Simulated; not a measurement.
# S4Tl2Co4, r2SCAN: a self-consistent calculation at fixed positions

Program: an electronic-structure code (development build), plane waves with its own PAW datasets. The cell matches entry 1524706 of the Crystallography Open Database, at 0.991 times its volume per atom.

## Input

Lengths are in Å, energies in eV and positions fractional. Keys for the starting density, mixing and convergence are left out.

```yaml
crystal:
  lattice:
    - [0.0, 0.0, 12.91712309]
    - [3.72977443, 0.0, 0.0]
    - [0.0, 3.72977443, 0.0]
  atoms:
    - { symbol: S, position: [0.3474, 0.0, 0.0], spin: 0.0 }
    - { symbol: S, position: [0.8474, 0.5, 0.5], spin: 0.0 }
    - { symbol: S, position: [0.1526, 0.5, 0.5], spin: 0.0 }
    - { symbol: S, position: [0.6526, 0.0, 0.0], spin: 0.0 }
    - { symbol: Tl, position: [0.0, 0.0, 0.0], spin: 0.0 }
    - { symbol: Tl, position: [0.5, 0.5, 0.5], spin: 0.0 }
    - { symbol: Co, position: [0.25, 0.0, 0.5], spin: 3.0 }
    - { symbol: Co, position: [0.75, 0.5, 0.0], spin: -3.0 }
    - { symbol: Co, position: [0.25, 0.5, 0.0], spin: 3.0 }
    - { symbol: Co, position: [0.75, 0.0, 0.5], spin: -3.0 }
kpoints:
  mp_grid: { grid: [2, 5, 5], shift: [0.0, 0.5, 0.5] }
magnetization:
  spin_polarized: true
scf:
  occupations: { method: fermi_dirac }
hamiltonian:
  pseudopotentials: { kind: paw }
  xc: r2scan
basis:
  ecutwfc: 500
```

## Result

- Free energy: -47070.2401 eV per cell, -4707.0240 eV per atom (its zero depends on the PAW datasets)
- Energy extrapolated to zero smearing: -47070.1564 eV per cell
- Valence electrons: 118
- k-points at the start of the run: 12
- Spin: collinear
- Total spin moment of the cell: about 0.0 μB

Electrons near each atom are the smooth valence density's integral over a sphere (radii in Å: S 1.32, Tl 1.40, Co 1.39). The spheres may overlap, only waves up to 11 Å⁻¹ are summed, and the values aren't ionic charges. The spin moments are the program's own, from other spheres that don't overlap.

| Atom | Electrons | Spin moment, μB |
|---|---|---|
| S 1 | 5.63 | 0.15 |
| S 2 | 5.63 | -0.15 |
| S 3 | 5.63 | 0.15 |
| S 4 | 5.63 | -0.15 |
| Tl 5 | 11.24 | 0.00 |
| Tl 6 | 11.24 | 0.00 |
| Co 7 | 17.06 | 1.94 |
| Co 8 | 17.06 | -1.94 |
| Co 9 | 17.06 | 1.94 |
| Co 10 | 17.06 | -1.94 |

Long-wave Fourier components of the smooth valence density, as its integral over the cell times exp(-iG·r), in electrons:

| h k l | d, Å | Re | Im |
|---|---|---|---|
| 2 0 0 | 6.459 | -47.7 | 0.00 |
| 1 0 1 | 3.583 | 8.46 | 0.00 |
| 1 0 -1 | 3.583 | 8.46 | 0.00 |
| 1 1 0 | 3.583 | 8.46 | 0.00 |
| 1 -1 0 | 3.583 | 8.46 | 0.00 |
| 4 0 0 | 3.229 | 57.8 | 0.00 |
| 3 0 1 | 2.819 | 21.9 | 0.00 |
| 3 0 -1 | 2.819 | 21.9 | 0.00 |
| 3 1 0 | 2.819 | 21.9 | 0.00 |
| 3 -1 0 | 2.819 | 21.9 | 0.00 |
| 0 1 1 | 2.637 | -26.6 | 0.00 |
| 0 1 -1 | 2.637 | -26.6 | 0.00 |
| 2 1 1 | 2.442 | 53.1 | 0.00 |
| 2 1 -1 | 2.442 | 53.1 | 0.00 |

This state isn't known to be the ground state.
